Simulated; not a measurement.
# In4La4Mg2, PBE with spin-orbit coupling: a self-consistent calculation at fixed positions

Program: an electronic-structure code (development build), plane waves with its own PAW datasets. The cell is a known structure type with other elements put in, then strained and with its atoms displaced. It was generated, and needn't be a real material.

## Input

Lengths are in Å, energies in eV and positions fractional. Keys for the starting density, mixing and convergence are left out.

```yaml
crystal:
  lattice:
    - [8.681584, 0.238073, 0.002568]
    - [0.238073, 8.568284, -0.356832]
    - [0.001285, -0.178536, 4.066763]
  atoms:
    - { symbol: In, position: [0.381073, 0.884127, 0.986281] }
    - { symbol: In, position: [0.141599, 0.416381, 0.99859] }
    - { symbol: In, position: [0.593125, 0.151287, 0.944426] }
    - { symbol: In, position: [0.860377, 0.609975, 0.99237] }
    - { symbol: La, position: [0.191877, 0.678344, 0.504962] }
    - { symbol: La, position: [0.325815, 0.170611, 0.496376] }
    - { symbol: La, position: [0.796881, 0.356449, 0.458769] }
    - { symbol: La, position: [0.699602, 0.827919, 0.539833] }
    - { symbol: Mg, position: [0.024251, 0.995921, 0.046707] }
    - { symbol: Mg, position: [0.488086, 0.496475, 0.050904] }
kpoints:
  mp_grid: { grid: [2, 2, 5], shift: [0.0, 0.0, 0.5] }
magnetization:
  noncollinear: true
  spin_orbit: true
scf:
  occupations: { method: gaussian, width: 0.0146 }
hamiltonian:
  pseudopotentials: { kind: paw_fr }
  xc: pbe
basis:
  ecutwfc: 420
```

## Result

- Free energy: -51270.2649 eV per cell, -5127.0265 eV per atom (its zero depends on the PAW datasets)
- Energy extrapolated to zero smearing: -51270.2635 eV per cell
- Valence electrons: 116
- k-points at the start of the run: 12
- Spin: spinor wavefunctions, with every site's spin moment under 0.01 μB

Electrons near each atom are the smooth valence density's integral over a sphere (radii in Å: In 1.40, La 1.40, Mg 1.40). The spheres may overlap, only waves up to 11 Å⁻¹ are summed, and the values aren't ionic charges.

| Atom | Electrons |
|---|---|
| In 1 | 11.59 |
| In 2 | 11.60 |
| In 3 | 11.62 |
| In 4 | 11.68 |
| La 5 | 8.25 |
| La 6 | 8.27 |
| La 7 | 8.23 |
| La 8 | 8.22 |
| Mg 9 | 8.73 |
| Mg 10 | 8.81 |

Long-wave Fourier components of the smooth valence density, as its integral over the cell times exp(-iG·r), in electrons:

| h k l | d, Å | Re | Im |
|---|---|---|---|
| 1 0 0 | 8.672 | -4.88 | -2.97 |
| 0 1 0 | 8.535 | -4.74 | 1.03 |
| 1 1 0 | 6.258 | -11.4 | 2.21 |
| 1 -1 0 | 5.921 | -11.1 | -8.62 |
| 2 0 0 | 4.336 | -2.55 | 0.34 |
| 0 2 0 | 4.267 | 8.47 | 1.17 |
| 0 0 1 | 4.056 | 28.6 | -0.22 |
| 2 1 0 | 3.955 | -3.81 | -4.35 |
| 1 2 0 | 3.916 | 12.4 | -3.98 |
| 0 1 -1 | 3.791 | -1.66 | -3.93 |
| 2 -1 0 | 3.782 | 16.5 | 3.29 |
| 1 -2 0 | 3.748 | 0.02 | -5.09 |
| 1 0 1 | 3.680 | -3.35 | -6.54 |
| 1 0 -1 | 3.668 | 0.37 | -0.02 |

This state isn't known to be the ground state.
